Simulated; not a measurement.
# La4CuLiO8, PBE: a self-consistent calculation at fixed positions

Program: an electronic-structure code (development build), plane waves with its own PAW datasets. The cell is a slab in vacuum. It was generated, and needn't be a real material.

## Input

Lengths are in Å, energies in eV and positions fractional. Keys for the starting density, mixing and convergence are left out.

```yaml
crystal:
  lattice:
    - [5.354016, 0.0, 0.0]
    - [-0.352973, -5.001657, 0.0]
    - [0.0, 0.0, 20.78896679]
  atoms:
    - { symbol: La, position: [0.656922, 0.996432, 0.35981341] }
    - { symbol: La, position: [0.636774, 0.02107, 0.52829186] }
    - { symbol: La, position: [0.158497, 0.501171, 0.35870691] }
    - { symbol: La, position: [0.133885, 0.531352, 0.52975161] }
    - { symbol: Cu, position: [0.152906, 0.028218, 0.44338163] }
    - { symbol: Li, position: [0.654383, 0.519893, 0.44474451] }
    - { symbol: O, position: [0.909139, 0.774305, 0.44557544] }
    - { symbol: O, position: [0.384085, 0.257956, 0.44404554] }
    - { symbol: O, position: [0.391001, 0.77097, 0.44323048] }
    - { symbol: O, position: [0.923913, 0.270051, 0.44328309] }
    - { symbol: O, position: [0.143311, 0.034547, 0.55606303] }
    - { symbol: O, position: [0.622462, 0.040913, 0.63999201] }
    - { symbol: O, position: [0.64325, 0.527095, 0.5555745] }
    - { symbol: O, position: [0.135129, 0.552405, 0.64129309] }
kpoints:
  mp_grid: { grid: [4, 4, 1], shift: [0.0, 0.0, 0.0] }
magnetization:
  spin_polarized: false
scf:
  occupations: { method: fermi_dirac }
hamiltonian:
  pseudopotentials: { kind: paw }
  xc: pbe
basis:
  ecutwfc: 420
efield:
  axis: 3
  dipole_correction: true
```

## Result

- Free energy: -36367.8651 eV per cell, -2597.7047 eV per atom (its zero depends on the PAW datasets)
- Energy extrapolated to zero smearing: -36367.5152 eV per cell
- Valence electrons: 114
- k-points at the start of the run: 10
- Spin: not polarised

Electrons near each atom are the smooth valence density's integral over a sphere (radii in Å: La 1.40, Cu 1.40, Li 1.40, O 0.95). The spheres may overlap, only waves up to 11 Å⁻¹ are summed, and the values aren't ionic charges.

| Atom | Electrons |
|---|---|
| La 1 | 8.25 |
| La 2 | 8.29 |
| La 3 | 8.27 |
| La 4 | 8.31 |
| Cu 5 | 21.01 |
| Li 6 | 4.32 |
| O 7 | 5.77 |
| O 8 | 5.85 |
| O 9 | 5.73 |
| O 10 | 5.76 |
| O 11 | 5.49 |
| O 12 | 5.22 |
| O 13 | 5.49 |
| O 14 | 5.22 |

Long-wave Fourier components of the smooth valence density, as the integral over the cell of the density times exp(-iG·r), in electrons:

| h k l | d, Å | Re | Im |
|---|---|---|---|
| 0 0 1 | 20.789 | -96.2 | -14.9 |
| 0 0 2 | 10.395 | 55.3 | 22.3 |
| 0 0 3 | 6.930 | -16.3 | -21.9 |
| 1 0 0 | 5.341 | 9.29 | -13.9 |
| 0 0 4 | 5.197 | -4.36 | 18.7 |
| 1 0 1 | 5.173 | -13.3 | 9.35 |
| 1 0 -1 | 5.173 | -4.19 | 16.2 |
| 0 1 0 | 5.002 | 14.9 | -1.94 |
| 0 1 1 | 4.863 | -15.1 | -3.14 |
| 0 1 -1 | 4.863 | -12.8 | 7.06 |
| 1 0 2 | 4.750 | 15.6 | -3.52 |
| 1 0 -2 | 4.750 | -1.33 | -15.9 |
| 0 1 2 | 4.507 | 13.1 | 7.62 |
| 0 1 -2 | 4.507 | 9.17 | -11.3 |

This state isn't known to be the ground state.
